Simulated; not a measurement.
# O4Ag2Ga2, r2SCAN with spin-orbit coupling: a self-consistent calculation at fixed positions

Program: an electronic-structure code (development build), plane waves with its own PAW datasets. The cell is strained, with displaced atoms. It was generated, and needn't be a real material.

## Input

Lengths are in Å, energies in eV and positions fractional. Keys for the starting density, mixing and convergence are left out.

```yaml
crystal:
  lattice:
    - [2.966631, 0.067027, 0.007976]
    - [-1.425269, 2.71644, -0.060008]
    - [0.032553, -0.264015, 12.600974]
  atoms:
    - { symbol: O, position: [0.346233, 0.637893, 0.077057] }
    - { symbol: O, position: [0.677294, 0.315513, 0.573714] }
    - { symbol: O, position: [0.28093, 0.764094, 0.422576] }
    - { symbol: O, position: [0.747989, 0.354488, 0.925903] }
    - { symbol: Ag, position: [0.404098, 0.662739, 0.25399] }
    - { symbol: Ag, position: [0.708312, 0.334777, 0.760941] }
    - { symbol: Ga, position: [0.967358, 0.025005, 0.007563] }
    - { symbol: Ga, position: [0.052307, 0.026406, 0.477562] }
kpoints:
  mp_grid: { grid: [7, 7, 2], shift: [0.0, 0.5, 0.0] }
magnetization:
  noncollinear: true
  spin_orbit: true
scf:
  occupations: { method: gaussian, width: 0.0401 }
hamiltonian:
  pseudopotentials: { kind: paw_fr }
  xc: r2scan
basis:
  ecutwfc: 500
```

## Result

- Free energy: -25037.7156 eV per cell, -3129.7144 eV per atom (its zero depends on the PAW datasets)
- Energy extrapolated to zero smearing: -25037.7156 eV per cell
- Valence electrons: 88
- k-points at the start of the run: 50
- Spin: spinor wavefunctions, with every site's spin moment under 0.01 μB

Electrons near each atom are the smooth valence density's integral over a sphere (radii in Å: O 0.95, Ag 1.40, Ga 1.40). The spheres may overlap, only waves up to 11 Å⁻¹ are summed, and the values aren't ionic charges.

| Atom | Electrons |
|---|---|
| O 1 | 5.76 |
| O 2 | 5.62 |
| O 3 | 6.14 |
| O 4 | 5.78 |
| Ag 5 | 18.00 |
| Ag 6 | 17.96 |
| Ga 7 | 13.06 |
| Ga 8 | 14.25 |

Long-wave Fourier components of the smooth valence density, as the integral over the cell of the density times exp(-iG·r), in electrons:

| h k l | d, Å | Re | Im |
|---|---|---|---|
| 0 0 1 | 12.593 | 0.90 | -2.56 |
| 0 0 2 | 6.296 | 1.97 | 5.27 |
| 0 0 3 | 4.198 | -1.16 | -5.41 |
| 0 0 4 | 3.148 | 36.4 | -1.76 |
| 0 1 0 | 2.746 | -1.89 | -2.55 |
| 0 1 -1 | 2.707 | -30.1 | 0.86 |
| 0 1 1 | 2.660 | 22.3 | -3.51 |
| 1 0 0 | 2.658 | -1.24 | 3.88 |
| 1 0 -1 | 2.608 | 25.0 | 0.75 |
| 1 0 1 | 2.593 | -23.7 | 11.7 |
| 1 -1 0 | 2.562 | -3.39 | 3.50 |
| 0 1 -2 | 2.556 | 23.6 | -4.86 |
| 1 -1 1 | 2.523 | 24.3 | -1.81 |
| 0 0 5 | 2.519 | 4.14 | -7.17 |

This state isn't known to be the ground state.
